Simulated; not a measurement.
# Ta4Te4Se4Ga, PBE: a self-consistent calculation at fixed positions

Program: an electronic-structure code (development build), plane waves with its own PAW datasets. The cell is a slab in vacuum. It was generated, and needn't be a real material.

## Input

Lengths are in Å, energies in eV and positions fractional. Keys for the starting density, mixing and convergence are left out.

```yaml
crystal:
  lattice:
    - [7.507014, 0.0, 0.0]
    - [0.34461, 7.516801, 0.0]
    - [0.0, 0.0, 13.507331]
  atoms:
    - { symbol: Ta, position: [0.952239, 0.278626, 0.286334] }
    - { symbol: Ta, position: [0.726615, 0.048832, 0.126683] }
    - { symbol: Ta, position: [0.558376, 0.283272, 0.299458] }
    - { symbol: Ta, position: [0.752767, 0.453498, 0.123574] }
    - { symbol: Te, position: [0.975444, 0.759675, 0.096114] }
    - { symbol: Te, position: [0.244551, 0.020051, 0.331289] }
    - { symbol: Te, position: [0.527671, 0.748225, 0.102537] }
    - { symbol: Te, position: [0.239473, 0.476336, 0.326538] }
    - { symbol: Se, position: [0.475228, 0.242273, 0.097656] }
    - { symbol: Se, position: [0.755272, 0.543103, 0.321817] }
    - { symbol: Se, position: [0.009839, 0.250823, 0.099988] }
    - { symbol: Se, position: [0.751763, 0.979244, 0.322571] }
    - { symbol: Ga, position: [0.247687, 0.746292, 0.197901] }
kpoints:
  mp_grid: { grid: [3, 3, 1], shift: [0.5, 0.5, 0.0] }
magnetization:
  spin_polarized: false
scf:
  occupations: { method: fermi_dirac }
  lower_state_search: "off"
hamiltonian:
  pseudopotentials: { kind: paw }
  xc: pbe
basis:
  ecutwfc: 420
```

## Result

- Free energy: -93311.1965 eV per cell, -7177.7843 eV per atom (its zero depends on the PAW datasets)
- Energy extrapolated to zero smearing: -93311.0696 eV per cell
- Valence electrons: 193
- k-points at the start of the run: 5
- Spin: not polarised

Electrons near each atom are the smooth valence density's integral over a sphere (radii in Å: Ta 1.40, Te 1.40, Se 1.40, Ga 1.40). The spheres may overlap, only waves up to 11 Å⁻¹ are summed, and the values aren't ionic charges.

| Atom | Electrons |
|---|---|
| Ta 1 | 11.20 |
| Ta 2 | 11.19 |
| Ta 3 | 11.08 |
| Ta 4 | 11.21 |
| Te 5 | 14.25 |
| Te 6 | 14.10 |
| Te 7 | 14.31 |
| Te 8 | 14.23 |
| Se 9 | 15.16 |
| Se 10 | 15.18 |
| Se 11 | 15.21 |
| Se 12 | 14.97 |
| Ga 13 | 12.18 |

Long-wave Fourier components of the smooth valence density, as its integral over the cell times exp(-iG·r), in electrons:

| h k l | d, Å | Re | Im |
|---|---|---|---|
| 0 0 1 | 13.507 | 37.2 | -145 |
| 0 1 0 | 7.517 | -2.83 | -15.8 |
| 1 0 0 | 7.499 | 1.31 | 20.3 |
| 0 0 2 | 6.754 | -43.7 | -25.9 |
| 0 1 1 | 6.568 | -11.7 | 6.52 |
| 0 1 -1 | 6.568 | 14.3 | -0.03 |
| 1 0 1 | 6.556 | 12.9 | 10.1 |
| 1 0 -1 | 6.556 | -14.4 | 12.7 |
| 1 1 0 | 5.435 | 5.47 | -0.86 |
| 1 -1 0 | 5.191 | -9.04 | -1.01 |
| 1 1 1 | 5.042 | 2.06 | -6.72 |
| 1 1 -1 | 5.042 | 4.67 | 7.48 |
| 0 1 2 | 5.024 | 11.8 | 3.97 |
| 0 1 -2 | 5.024 | -3.73 | 7.96 |

This state isn't known to be the ground state.
